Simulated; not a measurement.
# Er3Ge2NiAl3, r2SCAN +U: a self-consistent calculation at fixed positions

Program: an electronic-structure code (development build), plane waves with its own PAW datasets. The cell is strained, with displaced atoms. It was generated, and needn't be a real material.

## Input

Lengths are in Å, energies in eV and positions fractional. Keys for the starting density, mixing and convergence are left out.

```yaml
crystal:
  lattice:
    - [6.803446, -0.046035, -0.120352]
    - [-3.441591, 5.834124, 0.075998]
    - [-0.073028, 0.011086, 4.05779]
  atoms:
    - { symbol: Er, position: [0.988013, 0.383842, 0.571634], spin: 3.0 }
    - { symbol: Er, position: [0.436353, 0.067085, 0.551004], spin: 3.0 }
    - { symbol: Er, position: [0.55655, 0.557916, 0.433644], spin: 3.0 }
    - { symbol: Ge, position: [0.682301, 0.32596, 0.025111] }
    - { symbol: Ge, position: [0.325893, 0.713741, 0.010906] }
    - { symbol: Ni, position: [0.99076, 0.997363, 0.484822], spin: 2.0 }
    - { symbol: Al, position: [0.795668, 0.043768, 0.993737] }
    - { symbol: Al, position: [0.287814, 0.24095, 0.037671] }
    - { symbol: Al, position: [0.964011, 0.780678, 0.026549] }
kpoints:
  mp_grid: { grid: [3, 3, 5], shift: [0.0, 0.5, 0.5] }
magnetization:
  spin_polarized: true
scf:
  occupations: { method: fermi_dirac }
hamiltonian:
  pseudopotentials: { kind: paw }
  xc: r2scan
  hubbard:
    projectors: all-electron-ortho-atomic
    sites:
      - { species: Er, l: f, u_eff: 6.01 }
      - { species: Ni, l: d, u_eff: 2.43 }
basis:
  ecutwfc: 500
```

## Result

- Free energy: -52372.4836 eV per cell, -5819.1648 eV per atom (its zero depends on the PAW datasets)
- Energy extrapolated to zero smearing: -52372.4206 eV per cell
- Valence electrons: 121
- k-points at the start of the run: 23
- Spin: collinear
- Total spin moment of the cell: about 9.7 μB

Electrons near each atom are the smooth valence density's integral over a sphere (radii in Å: Er 1.40, Ge 1.40, Ni 1.38, Al 1.40). The spheres may overlap, only waves up to 11 Å⁻¹ are summed, and the values aren't ionic charges. The spin moments are the program's own, from other spheres that don't overlap.

| Atom | Electrons | Spin moment, μB |
|---|---|---|
| Er 1 | 20.04 | 3.07 |
| Er 2 | 20.17 | 3.07 |
| Er 3 | 20.04 | 3.06 |
| Ge 4 | 13.64 | -0.01 |
| Ge 5 | 13.10 | -0.02 |
| Ni 6 | 17.94 | 0.13 |
| Al 7 | 2.42 | 0.01 |
| Al 8 | 2.45 | 0.02 |
| Al 9 | 2.26 | -0.01 |

Long-wave Fourier components of the smooth valence density, as its integral over the cell times exp(-iG·r), in electrons:

| h k l | d, Å | Re | Im |
|---|---|---|---|
| 1 -1 0 | 5.904 | -7.03 | -3.65 |
| 1 0 0 | 5.835 | -8.80 | 2.30 |
| 0 1 0 | 5.811 | -4.18 | -13.1 |
| 0 0 1 | 4.056 | -36.3 | 1.38 |
| 2 -1 0 | 3.400 | 11.2 | 30.2 |
| 1 -1 -1 | 3.397 | -19.2 | 15.3 |
| 1 -2 0 | 3.386 | 16.0 | -29.9 |
| 1 0 -1 | 3.375 | -14.0 | -8.43 |
| 1 1 0 | 3.346 | 19.9 | -21.3 |
| 0 1 1 | 3.334 | -2.46 | 15.5 |
| 0 1 -1 | 3.318 | -18.2 | 5.86 |
| 1 -1 1 | 3.292 | -21.9 | -14.7 |
| 1 0 1 | 3.287 | -5.40 | 6.76 |
| 2 -2 0 | 2.952 | 29.3 | 1.01 |

This state isn't known to be the ground state. An open f shell has many self-consistent states, and a run often ends in a higher one.
